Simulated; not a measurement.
# Sb3TmCaMg2, PBE: a self-consistent calculation at fixed positions

Program: an electronic-structure code (development build), plane waves with its own PAW datasets. The cell is a stack of two films. It was generated, and needn't be a real material.

## Input

Lengths are in Å, energies in eV and positions fractional. Keys for the starting density, mixing and convergence are left out.

```yaml
crystal:
  lattice:
    - [6.847642, -0.000887, 0.007096]
    - [-0.000582, 4.510852, -0.006313]
    - [0.007558, -0.010246, 7.315769]
  atoms:
    - { symbol: Sb, position: [0.525977, 0.146147, 0.135683] }
    - { symbol: Tm, position: [0.011007, 0.163899, 0.138054] }
    - { symbol: Ca, position: [0.989155, 0.722444, 0.407464] }
    - { symbol: Mg, position: [0.615993, 0.736757, 0.815274] }
    - { symbol: Mg, position: [0.362841, 0.191337, 0.598492] }
    - { symbol: Sb, position: [0.258986, 0.690702, 0.801164] }
    - { symbol: Sb, position: [0.75994, 0.214428, 0.606312] }
kpoints:
  mp_grid: { grid: [3, 4, 3], shift: [0.0, 0.0, 0.5] }
magnetization:
  spin_polarized: false
scf:
  occupations: { method: fermi_dirac }
  lower_state_search: "off"
hamiltonian:
  pseudopotentials: { kind: paw }
  xc: pbe
basis:
  ecutwfc: 420
```

## Result

- Free energy: -38029.2638 eV per cell, -5432.7520 eV per atom (its zero depends on the PAW datasets)
- Energy extrapolated to zero smearing: -38029.0498 eV per cell
- Valence electrons: 98
- k-points at the start of the run: 19
- Spin: not polarised

Electrons near each atom are the smooth valence density's integral over a sphere (radii in Å: Sb 1.40, Tm 1.40, Ca 1.40, Mg 1.40). The spheres may overlap, only waves up to 11 Å⁻¹ are summed, and the values aren't ionic charges.

| Atom | Electrons |
|---|---|
| Sb 1 | 12.92 |
| Tm 2 | 20.83 |
| Ca 3 | 8.51 |
| Mg 4 | 9.03 |
| Mg 5 | 8.94 |
| Sb 6 | 13.22 |
| Sb 7 | 13.19 |

Long-wave Fourier components of the smooth valence density, as its integral over the cell times exp(-iG·r), in electrons:

| h k l | d, Å | Re | Im |
|---|---|---|---|
| 0 0 1 | 7.316 | 5.05 | 3.96 |
| 1 0 0 | 6.848 | 3.59 | 0.48 |
| 1 0 1 | 5.005 | 2.79 | -25.1 |
| 1 0 -1 | 4.994 | -3.93 | 13.2 |
| 0 1 0 | 4.511 | 16.1 | -18.1 |
| 0 1 -1 | 3.844 | 25.7 | 11.9 |
| 0 1 1 | 3.835 | -14.8 | -12.9 |
| 1 -1 0 | 3.767 | -8.56 | 6.66 |
| 1 1 0 | 3.767 | 10.0 | 1.24 |
| 0 0 2 | 3.658 | -10.4 | -27.1 |
| 2 0 0 | 3.424 | 12.3 | -2.29 |
| 1 -1 1 | 3.354 | 1.66 | 7.04 |
| 1 1 -1 | 3.350 | 4.07 | -18.4 |
| 1 1 1 | 3.347 | 0.83 | -8.56 |

This state isn't known to be the ground state.
